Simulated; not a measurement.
# Bi2Cl2O2Be, r2SCAN: a self-consistent calculation at fixed positions

Program: an electronic-structure code (development build), plane waves with its own PAW datasets. The cell is a crystal's, with a point defect. It was generated, and needn't be a real material.

## Input

Lengths are in Å, energies in eV and positions fractional. Keys for the starting density, mixing and convergence are left out.

```yaml
crystal:
  lattice:
    - [3.908987, 0.055425, 0.035362]
    - [0.055425, 3.994887, -0.037889]
    - [0.066883, -0.071663, 7.518976]
  atoms:
    - { symbol: Bi, position: [0.232981, 0.263514, 0.348384] }
    - { symbol: Bi, position: [0.790103, 0.734058, 0.681073] }
    - { symbol: Cl, position: [0.758543, 0.728601, 0.155242] }
    - { symbol: Cl, position: [0.274211, 0.251171, 0.847978] }
    - { symbol: O, position: [0.752605, 0.249963, 0.510826] }
    - { symbol: O, position: [0.242662, 0.729811, 0.482859] }
    - { symbol: Be, position: [0.740884, 0.217838, 0.020517] }
kpoints:
  mp_grid: { grid: [5, 5, 3], shift: [0.0, 0.0, 0.0] }
magnetization:
  spin_polarized: false
scf:
  occupations: { method: fermi_dirac, width: 0.1147 }
  lower_state_search: "off"
hamiltonian:
  pseudopotentials: { kind: paw }
  xc: r2scan
total_charge: 1
basis:
  ecutwfc: 500
```

## Result

- Free energy: -28230.4583 eV per cell, -4032.9226 eV per atom (its zero depends on the PAW datasets)
- Energy extrapolated to zero smearing: -28230.4192 eV per cell
- Valence electrons: 57
- k-points at the start of the run: 38
- Spin: not polarised

Electrons near each atom are the smooth valence density's integral over a sphere (radii in Å: Bi 1.40, Cl 1.28, O 0.95, Be 1.31). The spheres may overlap, only waves up to 11 Å⁻¹ are summed, and the values aren't ionic charges.

| Atom | Electrons |
|---|---|
| Bi 1 | 12.68 |
| Bi 2 | 12.51 |
| Cl 3 | 6.22 |
| Cl 4 | 6.21 |
| O 5 | 5.64 |
| O 6 | 5.67 |
| Be 7 | 1.56 |

Long-wave Fourier components of the smooth valence density, as its integral over the cell times exp(-iG·r), in electrons:

| h k l | d, Å | Re | Im |
|---|---|---|---|
| 0 0 1 | 7.517 | -16.0 | 0.67 |
| 0 1 0 | 3.993 | -2.95 | -0.90 |
| 1 0 0 | 3.907 | 3.28 | 0.58 |
| 0 0 2 | 3.759 | -1.89 | 2.01 |
| 0 1 -1 | 3.555 | 9.19 | 0.55 |
| 0 1 1 | 3.498 | -6.68 | 1.11 |
| 1 0 1 | 3.493 | -11.3 | 2.57 |
| 1 0 -1 | 3.441 | 7.14 | 1.49 |
| 1 1 0 | 2.833 | -12.1 | 1.96 |
| 0 1 -2 | 2.764 | -15.9 | -2.86 |
| 1 -1 0 | 2.754 | 11.0 | -1.68 |
| 1 0 2 | 2.734 | 17.9 | -3.08 |
| 0 1 2 | 2.711 | 16.1 | -2.35 |
| 1 0 -2 | 2.684 | -19.5 | -0.74 |

This state isn't known to be the ground state.
